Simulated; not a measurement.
# BiPbO6Li6, PBE: a self-consistent calculation at fixed positions

Program: an electronic-structure code (development build), plane waves with its own PAW datasets. The cell is a known structure type with other elements put in, then strained and with its atoms displaced. It was generated, and needn't be a real material.

## Input

Lengths are in Å, energies in eV and positions fractional. Keys for the starting density, mixing and convergence are left out.

```yaml
crystal:
  lattice:
    - [4.056958, 2.332144, 2.303923]
    - [-4.114136, 2.314371, 2.420644]
    - [-0.043981, -4.733119, 2.448822]
  atoms:
    - { symbol: Bi, position: [0.997669, 0.006018, 0.999641] }
    - { symbol: Pb, position: [0.493078, 0.508611, 0.506235] }
    - { symbol: O, position: [0.276651, 0.900014, 0.274708] }
    - { symbol: O, position: [0.272719, 0.278246, 0.906291] }
    - { symbol: O, position: [0.912585, 0.287322, 0.276648] }
    - { symbol: O, position: [0.721789, 0.089869, 0.719781] }
    - { symbol: O, position: [0.103294, 0.723612, 0.732233] }
    - { symbol: O, position: [0.711353, 0.724739, 0.092817] }
    - { symbol: Li, position: [0.633588, 0.34643, 0.991629] }
    - { symbol: Li, position: [0.008975, 0.652734, 0.343716] }
    - { symbol: Li, position: [0.353687, 0.006998, 0.648161] }
    - { symbol: Li, position: [0.355219, 0.660995, 0.994223] }
    - { symbol: Li, position: [0.006958, 0.347419, 0.648961] }
    - { symbol: Li, position: [0.656333, 0.999931, 0.350016] }
kpoints:
  mp_grid: { grid: [4, 4, 4], shift: [0.0, 0.5, 0.5] }
magnetization:
  spin_polarized: false
scf:
  occupations: { method: fermi_dirac }
  lower_state_search: "off"
hamiltonian:
  pseudopotentials: { kind: paw }
  xc: pbe
basis:
  ecutwfc: 420
```

## Result

- Free energy: -28940.5285 eV per cell, -2067.1806 eV per atom (its zero depends on the PAW datasets)
- Energy extrapolated to zero smearing: -28940.4941 eV per cell
- Valence electrons: 83
- k-points at the start of the run: 32
- Spin: not polarised

Electrons near each atom are the smooth valence density's integral over a sphere (radii in Å: Bi 1.40, Pb 1.40, O 0.95, Li 1.40). The spheres may overlap, only waves up to 11 Å⁻¹ are summed, and the values aren't ionic charges.

| Atom | Electrons |
|---|---|
| Bi 1 | 13.44 |
| Pb 2 | 11.87 |
| O 3 | 5.74 |
| O 4 | 5.77 |
| O 5 | 5.72 |
| O 6 | 5.76 |
| O 7 | 5.72 |
| O 8 | 5.74 |
| Li 9 | 4.21 |
| Li 10 | 4.27 |
| Li 11 | 4.25 |
| Li 12 | 4.60 |
| Li 13 | 4.27 |
| Li 14 | 4.21 |

Long-wave Fourier components of the smooth valence density, as its integral over the cell times exp(-iG·r), in electrons:

| h k l | d, Å | Re | Im |
|---|---|---|---|
| 0 0 1 | 5.091 | 5.67 | 0.61 |
| 0 1 0 | 5.061 | 5.17 | 0.53 |
| 1 0 0 | 4.948 | 4.69 | -1.15 |
| 1 -1 0 | 4.084 | 8.85 | 2.47 |
| 1 0 -1 | 4.083 | 8.92 | 0.84 |
| 0 1 -1 | 4.069 | 8.87 | -0.33 |
| 0 1 1 | 3.247 | 14.8 | -0.22 |
| 1 -1 -1 | 3.222 | 12.0 | -0.91 |
| 1 0 1 | 3.180 | 14.2 | -0.42 |
| 1 1 0 | 3.165 | 14.1 | -0.51 |
| 1 -1 1 | 3.151 | 11.8 | 0.14 |
| 1 1 -1 | 3.135 | 12.2 | -0.89 |
| 0 0 2 | 2.545 | 1.74 | -0.02 |
| 0 2 0 | 2.530 | 1.49 | -0.39 |

This state isn't known to be the ground state.
